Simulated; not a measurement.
# SnI2, r2SCAN: a self-consistent calculation at fixed positions

Program: an electronic-structure code (development build), plane waves with its own PAW datasets. The system is an isolated atom, molecule or cluster in a periodic box.

## Input

Lengths are in Å, energies in eV and positions fractional. Keys for the starting density, mixing and convergence are left out.

```yaml
crystal:
  lattice:
    - [14.79173, 0.0, 0.0]
    - [0.0, 14.79173, 0.0]
    - [0.0, 0.0, 14.79173]
  atoms:
    - { symbol: Sn, position: [0.5, 0.5, 0.5] }
    - { symbol: I, position: [0.653707656, 0.5, 0.606631692] }
    - { symbol: I, position: [0.346292344, 0.5, 0.606631692] }
kpoints:
  mp_grid: { grid: [1, 1, 1], shift: [0.0, 0.0, 0.0] }
magnetization:
  spin_polarized: false
scf:
  occupations: { method: fermi_dirac }
  lower_state_search: "off"
hamiltonian:
  pseudopotentials: { kind: paw }
  xc: r2scan
basis:
  ecutwfc: 500
```

## Result

- Free energy: -21095.1328 eV per cell, -7031.7109 eV per atom (its zero depends on the PAW datasets)
- Energy extrapolated to zero smearing: -21095.1328 eV per cell
- Valence electrons: 48
- k-points at the start of the run: 1
- Spin: not polarised

Electrons near each atom are the smooth valence density's integral over a sphere (radii in Å: Sn 1.40, I 1.40). The spheres may overlap, only waves up to 11 Å⁻¹ are summed, and the values aren't ionic charges.

| Atom | Electrons |
|---|---|
| Sn 1 | 12.02 |
| I 2 | 15.08 |
| I 3 | 15.08 |

Long-wave Fourier components of the smooth valence density, as its integral over the cell times exp(-iG·r), in electrons:

| h k l | d, Å | Re | Im |
|---|---|---|---|
| 0 0 1 | 14.792 | -39.5 | 20.7 |
| 0 1 0 | 14.792 | -46.7 | 0.00 |
| 1 0 0 | 14.792 | -32.3 | 0.00 |
| 0 1 1 | 10.459 | 38.5 | -20.2 |
| 0 1 -1 | 10.459 | 38.5 | 20.2 |
| 1 0 1 | 10.459 | 27.4 | -11.5 |
| 1 0 -1 | 10.459 | 27.4 | 11.5 |
| 1 1 0 | 10.459 | 31.5 | 0.00 |
| 1 -1 0 | 10.459 | 31.5 | 0.00 |
| 1 1 1 | 8.540 | -26.8 | 11.2 |
| 1 1 -1 | 8.540 | -26.8 | -11.2 |
| 1 -1 1 | 8.540 | -26.8 | 11.2 |
| 1 -1 -1 | 8.540 | -26.8 | -11.2 |
| 0 0 2 | 7.396 | 19.4 | -30.1 |

This state isn't known to be the ground state.
